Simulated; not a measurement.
# AgSeGe, a composed functional: a self-consistent calculation at fixed positions

Program: an electronic-structure code (development build), plane waves with its own PAW datasets. The system is an isolated atom, molecule or cluster in a periodic box.

## Input

Lengths are in Å, energies in eV and positions fractional. Keys for the starting density, mixing and convergence are left out.

```yaml
crystal:
  lattice:
    - [12.962322, 0.0, 0.0]
    - [0.0, 12.962322, 0.0]
    - [0.0, 0.0, 12.962322]
  atoms:
    - { symbol: Ag, position: [0.338832366, 0.396817223, 0.469951531] }
    - { symbol: Se, position: [0.5, 0.5, 0.5] }
    - { symbol: Ge, position: [0.601320369, 0.396817223, 0.598371136] }
kpoints:
  mp_grid: { grid: [1, 1, 1], shift: [0, 0, 0] }
magnetization:
  spin_polarized: true
scf:
  occupations: { method: fermi_dirac }
hamiltonian:
  pseudopotentials: { kind: paw }
  xc:
    exchange: pbe
    correlation: pbe
    exx: { coeff: 0.322, omega: 0.172 }
basis:
  ecutwfc: 420
```

## Result

- Free energy: -17358.8072 eV per cell, -5786.2691 eV per atom (its zero depends on the PAW datasets)
- Valence electrons: 49
- k-points at the start of the run: 1
- Spin: collinear
- Total spin moment of the cell: about 1.0 μB

Electrons near each atom are the smooth valence density's integral over a sphere (radii in Å: Ag 1.40, Se 1.40, Ge 1.40). The spheres may overlap, only waves up to 11 Å⁻¹ are summed, and the values aren't ionic charges. The spin moments are the program's own, from other spheres that don't overlap.

| Atom | Electrons | Spin moment, μB |
|---|---|---|
| Ag 1 | 17.92 | 0.06 |
| Se 2 | 15.02 | -0.06 |
| Ge 3 | 12.62 | 0.18 |

Long-wave Fourier components of the smooth valence density, as its integral over the cell times exp(-iG·r), in electrons:

| h k l | d, Å | Re | Im |
|---|---|---|---|
| 0 0 1 | 12.962 | -44.9 | 4.43 |
| 0 1 0 | 12.962 | -41.3 | -19.3 |
| 1 0 0 | 12.962 | -36.5 | -7.50 |
| 0 1 1 | 9.166 | 40.7 | 13.7 |
| 0 1 -1 | 9.166 | 35.5 | 20.5 |
| 1 0 1 | 9.166 | 26.0 | 4.16 |
| 1 0 -1 | 9.166 | 40.9 | 12.9 |
| 1 1 0 | 9.166 | 27.1 | 18.1 |
| 1 -1 0 | 9.166 | 35.9 | -6.31 |
| 1 1 1 | 7.484 | -20.9 | -9.54 |
| 1 1 -1 | 7.484 | -27.2 | -25.1 |
| 1 -1 1 | 7.484 | -25.7 | 2.96 |
| 1 -1 -1 | 7.484 | -42.4 | 4.98 |
| 0 0 2 | 6.481 | 34.7 | -5.65 |

This state isn't known to be the ground state.
